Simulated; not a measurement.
# LuBr3, r2SCAN: a self-consistent calculation at fixed positions

Program: an electronic-structure code (development build), plane waves with its own PAW datasets. The system is an isolated atom, molecule or cluster in a periodic box.

## Input

Lengths are in Å, energies in eV and positions fractional. Keys for the starting density, mixing and convergence are left out.

```yaml
crystal:
  lattice:
    - [11.412122, 0.0, 0.0]
    - [0.0, 14.920937, 0.0]
    - [0.0, 0.0, 14.651936]
  atoms:
    - { symbol: Lu, position: [0.560592672, 0.504152479, 0.47061787] }
    - { symbol: Br, position: [0.485260573, 0.66392391, 0.342246244] }
    - { symbol: Br, position: [0.439407328, 0.33607609, 0.391820686] }
    - { symbol: Br, position: [0.454427922, 0.54314289, 0.657753756] }
kpoints:
  mp_grid: { grid: [1, 1, 1], shift: [0.0, 0.0, 0.0] }
magnetization:
  spin_polarized: false
scf:
  occupations: { method: fermi_dirac }
  lower_state_search: "off"
hamiltonian:
  pseudopotentials: { kind: paw }
  xc: r2scan
basis:
  ecutwfc: 500
```

## Result

- Free energy: -23124.5887 eV per cell, -5781.1472 eV per atom (its zero depends on the PAW datasets)
- Energy extrapolated to zero smearing: -23124.5886 eV per cell
- Valence electrons: 46
- k-points at the start of the run: 1
- Spin: not polarised

Electrons near each atom are the smooth valence density's integral over a sphere (radii in Å: Lu 1.40, Br 1.40). The spheres may overlap, only waves up to 11 Å⁻¹ are summed, and the values aren't ionic charges.

| Atom | Electrons |
|---|---|
| Lu 1 | 22.39 |
| Br 2 | 5.95 |
| Br 3 | 5.96 |
| Br 4 | 5.96 |

Long-wave Fourier components of the smooth valence density, as its integral over the cell times exp(-iG·r), in electrons:

| h k l | d, Å | Re | Im |
|---|---|---|---|
| 0 1 0 | 14.921 | -37.6 | 2.52 |
| 0 0 1 | 14.652 | -36.4 | -8.76 |
| 1 0 0 | 11.412 | -41.6 | 3.43 |
| 0 1 1 | 10.454 | 30.8 | 3.66 |
| 0 1 -1 | 10.454 | 31.1 | -4.25 |
| 1 1 0 | 9.065 | 32.7 | -7.60 |
| 1 -1 0 | 9.065 | 35.4 | -2.34 |
| 1 0 1 | 9.003 | 33.9 | 3.04 |
| 1 0 -1 | 9.003 | 31.8 | -12.9 |
| 1 1 1 | 7.709 | -28.8 | 4.11 |
| 1 1 -1 | 7.709 | -24.8 | 8.82 |
| 1 -1 1 | 7.709 | -31.1 | 0.58 |
| 1 -1 -1 | 7.709 | -27.5 | 10.4 |
| 0 2 0 | 7.460 | 21.8 | -4.42 |

This state isn't known to be the ground state.
